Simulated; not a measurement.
# Mn2V2, r2SCAN +U: a self-consistent calculation at fixed positions

Program: an electronic-structure code (development build), plane waves with its own PAW datasets. The cell is strained, with displaced atoms. It was generated, and needn't be a real material.

## Input

Lengths are in Å, energies in eV and positions fractional. Keys for the starting density, mixing and convergence are left out.

```yaml
crystal:
  lattice:
    - [5.718282, 0.233256, 0.117459]
    - [0.116628, 2.895385, -0.058392]
    - [0.058729, -0.058392, 2.904338]
  atoms:
    - { symbol: Mn, position: [0.009437, 0.966781, 0.150964] }
    - { symbol: Mn, position: [0.522698, 0.024222, 0.027447] }
    - { symbol: V, position: [0.25963, 0.478793, 0.554232] }
    - { symbol: V, position: [0.732705, 0.475977, 0.516612] }
kpoints:
  mp_grid: { grid: [3, 6, 6], shift: [0.0, 0.0, 0.0] }
magnetization:
  spin_polarized: false
scf:
  occupations: { method: tetrahedron }
  lower_state_search: "off"
hamiltonian:
  pseudopotentials: { kind: paw }
  xc: r2scan
  hubbard:
    projectors: all-electron-ortho-atomic
    sites:
      - { species: Mn, l: d, u_eff: 2.55 }
      - { species: V, l: d, u_eff: 5.84 }
basis:
  ecutwfc: 500
```

## Result

- Free energy: -13622.9136 eV per cell, -3405.7284 eV per atom (its zero depends on the PAW datasets)
- Valence electrons: 56
- k-points at the start of the run: 56
- Spin: not polarised

Electrons near each atom are the smooth valence density's integral over a sphere (radii in Å: Mn 1.40, V 1.40). The spheres may overlap, only waves up to 11 Å⁻¹ are summed, and the values aren't ionic charges.

| Atom | Electrons |
|---|---|
| Mn 1 | 15.15 |
| Mn 2 | 15.36 |
| V 3 | 12.61 |
| V 4 | 12.80 |

Eigenvalues of the Hubbard occupation matrices (for one spin):

- Mn 1 3d: 0.42 0.44 0.71 0.71 0.73
- Mn 2 3d: 0.39 0.40 0.74 0.76 0.77
- V 3 3d: 0.20 0.21 0.27 0.56 0.67
- V 4 3d: 0.23 0.24 0.34 0.48 0.64

Long-wave Fourier components of the smooth valence density, as its integral over the cell times exp(-iG·r), in electrons:

| h k l | d, Å | Re | Im |
|---|---|---|---|
| 1 0 0 | 5.700 | -1.78 | 1.08 |
| 0 0 1 | 2.901 | 0.36 | -6.58 |
| 0 1 0 | 2.886 | 4.14 | -1.75 |
| 2 0 0 | 2.850 | 4.08 | -4.84 |
| 1 1 0 | 2.665 | 1.68 | 4.52 |
| 1 0 1 | 2.631 | -1.07 | -5.77 |
| 1 0 -1 | 2.541 | -3.96 | 6.89 |
| 1 -1 0 | 2.494 | 0.71 | -2.69 |
| 2 1 0 | 2.117 | 26.6 | -0.40 |
| 0 1 -1 | 2.091 | 21.9 | 11.5 |
| 2 0 1 | 2.078 | 21.8 | -12.1 |
| 0 1 1 | 2.003 | 23.7 | -8.30 |
| 2 0 -1 | 1.990 | 23.1 | 7.60 |
| 1 1 -1 | 1.982 | -3.71 | 7.53 |

This state isn't known to be the ground state.
